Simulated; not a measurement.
# NdSe, a composed functional: a self-consistent calculation at fixed positions

Program: an electronic-structure code (development build), plane waves with its own PAW datasets. The cell is a slab in vacuum. It was generated, and needn't be a real material.

## Input

Lengths are in Å, energies in eV and positions fractional. Keys for the starting density, mixing and convergence are left out.

```yaml
crystal:
  lattice:
    - [4.207667, 0.0, 0.0]
    - [0.114046, -6.072847, 0.0]
    - [0.0, 0.0, 10.588517]
  atoms:
    - { symbol: Nd, position: [0.252138, 0.20781, 0.097485] }
    - { symbol: Se, position: [0.249596, 0.734029, 0.101968] }
kpoints:
  mp_grid: { grid: [4, 3, 1], shift: [0.5, 0.5, 0.0] }
magnetization:
  spin_polarized: false
scf:
  occupations: { method: fermi_dirac }
  lower_state_search: standard
hamiltonian:
  pseudopotentials: { kind: paw }
  xc: { exchange: r2scan, correlation: pbesol }
basis:
  ecutwfc: 500
```

## Result

- Free energy: -12837.3559 eV per cell, -6418.6780 eV per atom (its zero depends on the PAW datasets)
- Energy extrapolated to zero smearing: -12837.1624 eV per cell
- Valence electrons: 30
- k-points at the start of the run: 6
- Spin: not polarised

Electrons near each atom are the smooth valence density's integral over a sphere (radii in Å: Nd 1.40, Se 1.40). The spheres may overlap, only waves up to 11 Å⁻¹ are summed, and the values aren't ionic charges.

| Atom | Electrons |
|---|---|
| Nd 1 | 11.41 |
| Se 2 | 14.94 |

Long-wave Fourier components of the smooth valence density, as the integral over the cell of the density times exp(-iG·r), in electrons:

| h k l | d, Å | Re | Im |
|---|---|---|---|
| 0 0 1 | 10.588 | 23.1 | -16.8 |
| 0 1 0 | 6.073 | 1.40 | 4.35 |
| 0 0 2 | 5.294 | 7.64 | -23.5 |
| 0 1 1 | 5.268 | 3.87 | 2.53 |
| 0 1 -1 | 5.268 | -1.67 | 3.97 |
| 1 0 0 | 4.207 | -0.08 | -21.9 |
| 0 1 2 | 3.991 | 4.51 | -0.28 |
| 0 1 -2 | 3.991 | -3.64 | 1.70 |
| 1 0 1 | 3.910 | -12.5 | -17.0 |
| 1 0 -1 | 3.910 | 12.4 | -17.1 |
| 0 0 3 | 3.530 | -6.28 | -19.2 |
| 1 1 0 | 3.489 | 4.57 | -0.68 |
| 1 -1 0 | 3.428 | -4.61 | -0.92 |
| 1 1 1 | 3.314 | 3.16 | -3.39 |

This state isn't known to be the ground state. Spin polarisation was switched off, and a magnetic state may lie much lower.
